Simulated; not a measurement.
# Ba3Cd2Sb4, PBE: a self-consistent calculation at fixed positions

Program: an electronic-structure code (development build), plane waves with its own PAW datasets. The cell matches entry 4306710 of the Crystallography Open Database, at 1.028 times its volume per atom.

## Input

Lengths are in Å, energies in eV and positions fractional. Keys for the starting density, mixing and convergence are left out.

```yaml
crystal:
  lattice:
    - [0.0, 4.912504, 0.0]
    - [9.000001, -2.456252, 0.0]
    - [2.931809, 0.0, -7.17917]
  atoms:
    - { symbol: Ba, position: [0.14194, 0.28388, 0.40969] }
    - { symbol: Ba, position: [0.85806, 0.71612, 0.59031] }
    - { symbol: Ba, position: [0.0, 0.0, 0.0] }
    - { symbol: Cd, position: [0.33167, 0.66334, 0.97174] }
    - { symbol: Cd, position: [0.66833, 0.33666, 0.02826] }
    - { symbol: Sb, position: [0.20771, 0.41542, 0.80346] }
    - { symbol: Sb, position: [0.79229, 0.58458, 0.19654] }
    - { symbol: Sb, position: [0.49775, 0.9955, 0.68486] }
    - { symbol: Sb, position: [0.50225, 0.0045, 0.31514] }
kpoints:
  mp_grid: { grid: [4, 2, 3], shift: [0.5, 0.0, 0.0] }
magnetization:
  spin_polarized: false
scf:
  occupations: { method: fermi_dirac, width: 0.0648 }
  lower_state_search: "off"
hamiltonian:
  pseudopotentials: { kind: paw }
  xc: pbe
basis:
  ecutwfc: 420
```

## Result

- Free energy: -60302.6547 eV per cell, -6700.2950 eV per atom (its zero depends on the PAW datasets)
- Energy extrapolated to zero smearing: -60302.6494 eV per cell
- Valence electrons: 130
- k-points at the start of the run: 12
- Spin: not polarised

Electrons near each atom are the smooth valence density's integral over a sphere (radii in Å: Ba 1.40, Cd 1.40, Sb 1.40). The spheres may overlap, only waves up to 11 Å⁻¹ are summed, and the values aren't ionic charges.

| Atom | Electrons |
|---|---|
| Ba 1 | 7.35 |
| Ba 2 | 7.35 |
| Ba 3 | 7.38 |
| Cd 4 | 18.71 |
| Cd 5 | 18.71 |
| Sb 6 | 13.16 |
| Sb 7 | 13.16 |
| Sb 8 | 13.16 |
| Sb 9 | 13.16 |

Long-wave Fourier components of the smooth valence density, as its integral over the cell times exp(-iG·r), in electrons:

| h k l | d, Å | Re | Im |
|---|---|---|---|
| 0 1 0 | 8.332 | -10.9 | 0.00 |
| 0 0 1 | 7.179 | 29.0 | 0.00 |
| 0 1 1 | 6.873 | -27.9 | 0.00 |
| 1 0 0 | 4.712 | -20.0 | 0.00 |
| 1 -1 0 | 4.712 | -20.0 | 0.00 |
| 0 1 -1 | 4.640 | -24.3 | 0.00 |
| 0 2 1 | 4.396 | -18.4 | 0.00 |
| 0 2 0 | 4.166 | 13.8 | 0.00 |
| 1 0 1 | 4.148 | 16.2 | 0.00 |
| 1 -1 -1 | 4.148 | 16.2 | 0.00 |
| 0 1 2 | 3.871 | -4.56 | 0.00 |
| 1 0 -1 | 3.759 | -25.0 | 0.00 |
| 1 -1 1 | 3.759 | -25.0 | 0.00 |
| 1 1 0 | 3.680 | -8.75 | 0.00 |

This state isn't known to be the ground state.
